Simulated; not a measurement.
# Ga2SiMn2NiDy3, r2SCAN: a self-consistent calculation at fixed positions

Program: an electronic-structure code (development build), plane waves with its own PAW datasets. The cell is a crystal's, with a point defect. It was generated, and needn't be a real material.

## Input

Lengths are in Å, energies in eV and positions fractional. Keys for the starting density, mixing and convergence are left out.

```yaml
crystal:
  lattice:
    - [7.097219, 0.007036, -0.022864]
    - [-3.542516, 6.091651, 0.090753]
    - [-0.013958, 0.055918, 4.301447]
  atoms:
    - { symbol: Ga, position: [0.333504, 0.661869, 0.009148] }
    - { symbol: Ga, position: [0.666852, 0.347029, 0.999228] }
    - { symbol: Si, position: [0.998002, 0.001563, 0.499076] }
    - { symbol: Mn, position: [0.244856, 0.982274, 0.022616] }
    - { symbol: Ni, position: [0.727623, 0.759386, 0.975451] }
    - { symbol: Mn, position: [0.987472, 0.254609, 0.017136] }
    - { symbol: Dy, position: [0.565137, 0.02708, 0.50287] }
    - { symbol: Dy, position: [0.429991, 0.436135, 0.509014] }
    - { symbol: Dy, position: [0.007638, 0.573464, 0.502833] }
kpoints:
  mp_grid: { grid: [3, 3, 4], shift: [0.0, 0.5, 0.0] }
magnetization:
  spin_polarized: false
scf:
  occupations: { method: gaussian, width: 0.1008 }
  lower_state_search: standard
hamiltonian:
  pseudopotentials: { kind: paw }
  xc: r2scan
basis:
  ecutwfc: 500
```

## Result

- Free energy: -53711.5193 eV per cell, -5967.9466 eV per atom (its zero depends on the PAW datasets)
- Energy extrapolated to zero smearing: -53711.4054 eV per cell
- Valence electrons: 138
- k-points at the start of the run: 19
- Spin: not polarised

Electrons near each atom are the smooth valence density's integral over a sphere (radii in Å: Ga 1.40, Si 1.40, Mn 1.40, Ni 1.38, Dy 1.40). The spheres may overlap, only waves up to 11 Å⁻¹ are summed, and the values aren't ionic charges.

| Atom | Electrons |
|---|---|
| Ga 1 | 12.25 |
| Ga 2 | 12.21 |
| Si 3 | 3.03 |
| Mn 4 | 14.18 |
| Ni 5 | 17.36 |
| Mn 6 | 14.18 |
| Dy 7 | 17.82 |
| Dy 8 | 17.81 |
| Dy 9 | 17.84 |

Long-wave Fourier components of the smooth valence density, as its integral over the cell times exp(-iG·r), in electrons:

| h k l | d, Å | Re | Im |
|---|---|---|---|
| 1 0 0 | 6.139 | -11.5 | 2.75 |
| 1 -1 0 | 6.127 | -9.27 | 0.85 |
| 0 1 0 | 6.094 | -10.3 | 2.92 |
| 0 0 1 | 4.300 | 13.0 | 0.14 |
| 0 1 1 | 3.557 | 8.25 | 4.37 |
| 1 -1 -1 | 3.551 | 14.3 | 1.35 |
| 2 -1 0 | 3.549 | -11.4 | 6.26 |
| 1 0 1 | 3.534 | 5.47 | 2.93 |
| 1 1 0 | 3.529 | -5.69 | 0.43 |
| 1 -2 0 | 3.522 | -6.54 | -9.16 |
| 1 0 -1 | 3.510 | 13.6 | 7.02 |
| 1 -1 1 | 3.489 | 13.7 | 7.41 |
| 0 1 -1 | 3.471 | 13.3 | 8.15 |
| 2 0 0 | 3.069 | 8.13 | -3.57 |

This state isn't known to be the ground state.
